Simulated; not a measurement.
# SY, PBE: a self-consistent calculation at fixed positions

Program: an electronic-structure code (development build), plane waves with its own PAW datasets. The cell is a known structure type with other elements put in, then strained and with its atoms displaced. It was generated, and needn't be a real material.

## Input

Lengths are in Å, energies in eV and positions fractional. Keys for the starting density, mixing and convergence are left out.

```yaml
crystal:
  lattice:
    - [0.074572, 2.909978, 2.807206]
    - [2.768187, 0.172762, 2.709016]
    - [2.904853, 2.948454, 0.036096]
  atoms:
    - { symbol: S, position: [0.564096, 0.567382, 0.404157] }
    - { symbol: "Y", position: [0.059346, 0.920696, 0.996447] }
kpoints:
  mp_grid: { grid: [6, 6, 6], shift: [0.0, 0.5, 0.0] }
magnetization:
  spin_polarized: false
scf:
  occupations: { method: fermi_dirac }
  lower_state_search: "off"
hamiltonian:
  pseudopotentials: { kind: paw }
  xc: pbe
basis:
  ecutwfc: 420
```

## Result

- Free energy: -4753.8908 eV per cell, -2376.9454 eV per atom (its zero depends on the PAW datasets)
- Energy extrapolated to zero smearing: -4753.8665 eV per cell
- Valence electrons: 17
- k-points at the start of the run: 108
- Spin: not polarised

Electrons near each atom are the smooth valence density's integral over a sphere (radii in Å: S 1.32, Y 1.40). The spheres may overlap, only waves up to 11 Å⁻¹ are summed, and the values aren't ionic charges.

| Atom | Electrons |
|---|---|
| S 1 | 5.57 |
| Y 2 | 9.08 |

Long-wave Fourier components of the smooth valence density, as its integral over the cell times exp(-iG·r), in electrons:

| h k l | d, Å | Re | Im |
|---|---|---|---|
| 1 1 1 | 3.329 | 2.76 | 1.59 |
| 0 0 1 | 3.274 | 3.28 | -1.65 |
| 1 0 0 | 3.219 | 2.53 | -0.88 |
| 0 1 0 | 3.069 | 2.24 | 3.79 |
| 1 0 1 | 2.834 | 7.00 | -1.23 |
| 0 1 1 | 2.793 | 6.50 | 2.83 |
| 1 1 0 | 2.737 | 6.13 | -1.05 |
| 1 1 2 | 2.069 | 3.91 | 0.87 |
| 2 1 1 | 2.019 | 3.43 | -1.16 |
| 1 0 -1 | 1.980 | 2.92 | -1.73 |
| 1 2 1 | 1.931 | 2.62 | 1.14 |
| 0 1 -1 | 1.922 | 2.64 | 0.60 |
| 1 -1 0 | 1.918 | 2.36 | -1.98 |
| 2 1 2 | 1.759 | 1.77 | -0.36 |

This state isn't known to be the ground state.
